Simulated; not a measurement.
# SeO2Gd2, r2SCAN: a self-consistent calculation at fixed positions

Program: an electronic-structure code (development build), plane waves with its own PAW datasets. The cell is strained, with displaced atoms. It was generated, and needn't be a real material.

## Input

Lengths are in Å, energies in eV and positions fractional. Keys for the starting density, mixing and convergence are left out.

```yaml
crystal:
  lattice:
    - [3.886493, -0.003598, 0.027933]
    - [-1.946362, 3.408106, -0.004325]
    - [0.049432, 0.019701, 6.889343]
  atoms:
    - { symbol: Se, position: [0.996971, 0.008344, 0.018155] }
    - { symbol: O, position: [0.360779, 0.688271, 0.617518] }
    - { symbol: O, position: [0.650714, 0.309646, 0.35851] }
    - { symbol: Gd, position: [0.361321, 0.743775, 0.273257] }
    - { symbol: Gd, position: [0.619519, 0.322494, 0.669599] }
kpoints:
  mp_grid: { grid: [5, 5, 3], shift: [0.5, 0.0, 0.5] }
magnetization:
  spin_polarized: false
scf:
  occupations: { method: fermi_dirac }
  lower_state_search: standard
hamiltonian:
  pseudopotentials: { kind: paw }
  xc: r2scan
basis:
  ecutwfc: 500
```

## Result

- Free energy: -25300.9756 eV per cell, -5060.1951 eV per atom (its zero depends on the PAW datasets)
- Energy extrapolated to zero smearing: -25300.7855 eV per cell
- Valence electrons: 64
- k-points at the start of the run: 38
- Spin: not polarised

Electrons near each atom are the smooth valence density's integral over a sphere (radii in Å: Se 1.40, O 0.95, Gd 1.40). The spheres may overlap, only waves up to 11 Å⁻¹ are summed, and the values aren't ionic charges.

| Atom | Electrons |
|---|---|
| Se 1 | 15.14 |
| O 2 | 5.74 |
| O 3 | 5.80 |
| Gd 4 | 16.03 |
| Gd 5 | 15.97 |

Long-wave Fourier components of the smooth valence density, as its integral over the cell times exp(-iG·r), in electrons:

| h k l | d, Å | Re | Im |
|---|---|---|---|
| 0 0 1 | 6.889 | -3.08 | -4.10 |
| 0 0 2 | 3.444 | -6.32 | -9.33 |
| 0 1 0 | 3.406 | 2.57 | 0.55 |
| 1 -1 0 | 3.378 | -5.14 | -2.17 |
| 1 0 0 | 3.373 | -10.1 | -0.52 |
| 0 1 1 | 3.060 | 28.4 | -2.77 |
| 1 0 1 | 3.048 | 10.6 | -3.09 |
| 0 1 -1 | 3.046 | 3.14 | 6.88 |
| 1 -1 1 | 3.045 | 27.1 | 8.34 |
| 1 -1 -1 | 3.022 | 6.53 | -0.19 |
| 1 0 -1 | 3.011 | 28.5 | -0.64 |
| 0 1 2 | 2.429 | 9.51 | -2.46 |
| 1 0 2 | 2.429 | 18.7 | 4.24 |
| 1 -1 2 | 2.424 | 14.7 | -1.63 |

This state isn't known to be the ground state.
